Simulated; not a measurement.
# H8N4Li4, r2SCAN: a self-consistent calculation at fixed positions

Program: an electronic-structure code (development build), plane waves with its own PAW datasets. The cell is strained, with displaced atoms. It was generated, and needn't be a real material.

## Input

Lengths are in Å, energies in eV and positions fractional. Keys for the starting density, mixing and convergence are left out.

```yaml
crystal:
  lattice:
    - [-0.014869, 5.058018, 0.013725]
    - [5.028701, -0.014869, 0.003238]
    - [2.503612, 2.507569, -5.116311]
  atoms:
    - { symbol: H, position: [0.504371, 0.511252, 0.753988] }
    - { symbol: H, position: [0.49827, 0.239867, 0.24938] }
    - { symbol: H, position: [0.753726, 0.700695, 0.772782] }
    - { symbol: H, position: [0.290108, 0.501451, 0.230547] }
    - { symbol: "N", position: [0.376558, 0.354895, 0.75958] }
    - { symbol: "N", position: [0.693758, 0.133202, 0.220197] }
    - { symbol: "N", position: [0.892793, 0.879326, 0.753942] }
    - { symbol: "N", position: [0.12629, 0.631273, 0.225669] }
    - { symbol: Li, position: [0.981874, 0.001011, 0.993131] }
    - { symbol: Li, position: [0.74811, 0.252731, 0.486489] }
    - { symbol: Li, position: [0.498907, 0.006453, 0.007599] }
    - { symbol: Li, position: [0.970815, 0.48693, 0.013514] }
    - { symbol: H, position: [0.310191, 0.419923, 0.613307] }
    - { symbol: H, position: [0.619712, 0.95535, 0.353688] }
    - { symbol: H, position: [0.070823, 0.952881, 0.623171] }
    - { symbol: H, position: [0.045958, 0.666591, 0.394636] }
kpoints:
  mp_grid: { grid: [4, 4, 4], shift: [0.5, 0.5, 0.5] }
magnetization:
  spin_polarized: false
scf:
  occupations: { method: gaussian, width: 0.055 }
  lower_state_search: "off"
hamiltonian:
  pseudopotentials: { kind: paw }
  xc: r2scan
basis:
  ecutwfc: 500
```

## Result

- Free energy: -2494.3555 eV per cell, -155.8972 eV per atom (its zero depends on the PAW datasets)
- Energy extrapolated to zero smearing: -2494.3555 eV per cell
- Valence electrons: 40
- k-points at the start of the run: 32
- Spin: not polarised

Electrons near each atom are the smooth valence density's integral over a sphere (radii in Å: H 0.66, N 1.02, Li 1.40). The spheres may overlap, only waves up to 11 Å⁻¹ are summed, and the values aren't ionic charges.

| Atom | Electrons |
|---|---|
| H 1 | 1.01 |
| H 2 | 0.83 |
| H 3 | 0.87 |
| H 4 | 0.90 |
| N 5 | 5.29 |
| N 6 | 5.40 |
| N 7 | 5.37 |
| N 8 | 5.19 |
| Li 9 | 3.43 |
| Li 10 | 3.03 |
| Li 11 | 3.01 |
| Li 12 | 3.43 |
| H 13 | 0.95 |
| H 14 | 1.27 |
| H 15 | 1.26 |
| H 16 | 0.90 |

Long-wave Fourier components of the smooth valence density, as the integral over the cell of the density times exp(-iG·r), in electrons:

| h k l | d, Å | Re | Im |
|---|---|---|---|
| 0 0 1 | 5.125 | 4.83 | -0.28 |
| 1 0 0 | 4.545 | 3.14 | 2.98 |
| 1 0 1 | 4.526 | 2.88 | -1.70 |
| 0 1 0 | 4.517 | 1.56 | -2.40 |
| 0 1 1 | 4.512 | 1.50 | 1.60 |
| 1 -1 0 | 3.577 | -2.56 | 0.31 |
| 1 1 1 | 3.556 | -2.74 | -0.55 |
| 1 -1 -1 | 2.937 | -3.14 | -16.0 |
| 1 -1 1 | 2.929 | 1.38 | 16.4 |
| 1 1 0 | 2.928 | 1.96 | 15.5 |
| 1 1 2 | 2.915 | -0.38 | -15.1 |
| 1 0 -1 | 2.838 | 0.78 | -0.19 |
| 0 1 -1 | 2.828 | 2.31 | 0.88 |
| 0 1 2 | 2.824 | 1.90 | -1.38 |

This state isn't known to be the ground state.
